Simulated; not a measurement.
# Fe4B4O12, PBE +U: a self-consistent calculation at fixed positions

Program: an electronic-structure code (development build), plane waves with its own PAW datasets. The cell is a known structure type with other elements put in, at an estimated volume. It was generated, and needn't be a real material.

## Input

Lengths are in Å, energies in eV and positions fractional. Keys for the starting density, mixing and convergence are left out.

```yaml
crystal:
  lattice:
    - [0.0, 5.12841522, 0.0]
    - [4.71930284, -2.56420761, 0.0]
    - [0.0, 0.0, -4.67155721]
  atoms:
    - { symbol: Fe, position: [0.5, 0.5, 0.0], spin: 4.0 }
    - { symbol: Fe, position: [0.5, 0.5, 0.5], spin: 4.0 }
    - { symbol: Fe, position: [0.0, 0.5, 0.0], spin: -4.0 }
    - { symbol: Fe, position: [0.0, 0.5, 0.5], spin: -4.0 }
    - { symbol: B, position: [0.0, 0.0, 0.0] }
    - { symbol: B, position: [0.0, 0.0, 0.5] }
    - { symbol: B, position: [0.5, 0.0, 0.25] }
    - { symbol: B, position: [0.5, 0.0, 0.75] }
    - { symbol: O, position: [0.702, 0.0, 0.0] }
    - { symbol: O, position: [0.702, 0.0, 0.5] }
    - { symbol: O, position: [0.298, 0.0, 0.0] }
    - { symbol: O, position: [0.298, 0.0, 0.5] }
    - { symbol: O, position: [0.336, 0.672, 0.25] }
    - { symbol: O, position: [0.336, 0.672, 0.75] }
    - { symbol: O, position: [0.664, 0.328, 0.25] }
    - { symbol: O, position: [0.664, 0.328, 0.75] }
    - { symbol: O, position: [0.115, 0.23, 0.25] }
    - { symbol: O, position: [0.115, 0.23, 0.75] }
    - { symbol: O, position: [0.885, 0.77, 0.25] }
    - { symbol: O, position: [0.885, 0.77, 0.75] }
kpoints:
  mp_grid: { grid: [4, 4, 4], shift: [0.0, 0.0, 0.0] }
magnetization:
  spin_polarized: true
scf:
  occupations: { method: methfessel_paxton, width: 0.1721 }
hamiltonian:
  pseudopotentials: { kind: paw }
  xc: pbe
  hubbard:
    projectors: all-electron-ortho-atomic
    sites: [{ species: Fe, l: d, u: 2.97, j: 0.8 }]
basis:
  ecutwfc: 420
```

## Result

- Free energy: -25327.8443 eV per cell, -1266.3922 eV per atom (its zero depends on the PAW datasets)
- Energy extrapolated to zero smearing: -25327.8493 eV per cell
- Valence electrons: 148
- k-points at the start of the run: 36 (the crystal's symmetry wasn't imposed)
- Spin: collinear
- Total spin moment of the cell: about 0.0 μB

Electrons near each atom are the smooth valence density's integral over a sphere (radii in Å: Fe 1.40, B 1.15, O 0.95). The spheres may overlap, only waves up to 11 Å⁻¹ are summed, and the values aren't ionic charges. The spin moments are the program's own, from other spheres that don't overlap.

| Atom | Electrons | Spin moment, μB |
|---|---|---|
| Fe 1 | 16.98 | 3.44 |
| Fe 2 | 17.06 | 2.49 |
| Fe 3 | 17.05 | -2.49 |
| Fe 4 | 16.97 | -3.44 |
| B 5 | 5.07 | 0.00 |
| B 6 | 5.07 | 0.00 |
| B 7 | 5.29 | 0.00 |
| B 8 | 5.29 | 0.00 |
| O 9 | 6.11 | -0.04 |
| O 10 | 6.11 | 0.04 |
| O 11 | 6.11 | -0.04 |
| O 12 | 6.11 | 0.04 |
| O 13 | 6.04 | 0.00 |
| O 14 | 6.04 | 0.00 |
| O 15 | 6.04 | 0.00 |
| O 16 | 6.04 | 0.00 |
| O 17 | 6.01 | 0.00 |
| O 18 | 6.01 | 0.00 |
| O 19 | 6.01 | 0.00 |
| O 20 | 6.01 | 0.00 |

Long-wave Fourier components of the smooth valence density, as its integral over the cell times exp(-iG·r), in electrons:

| h k l | d, Å | Re | Im |
|---|---|---|---|
| 0 1 0 | 4.719 | -32.2 | 0.00 |
| 1 0 0 | 4.506 | -1.27 | 0.00 |
| 1 -1 0 | 4.506 | -1.27 | 0.00 |
| 1 0 1 | 3.243 | 0.06 | 0.00 |
| 1 0 -1 | 3.243 | 0.06 | 0.00 |
| 1 -1 1 | 3.243 | -0.06 | 0.00 |
| 1 -1 -1 | 3.243 | -0.06 | 0.00 |
| 1 1 0 | 2.682 | 2.15 | 0.00 |
| 1 -2 0 | 2.682 | 2.15 | 0.00 |
| 2 -1 0 | 2.564 | -18.8 | 0.00 |
| 0 2 0 | 2.360 | 34.1 | 0.00 |
| 0 0 2 | 2.336 | 23.6 | 0.00 |
| 1 1 1 | 2.326 | -0.08 | 0.00 |
| 1 1 -1 | 2.326 | -0.08 | 0.00 |

This state isn't known to be the ground state.
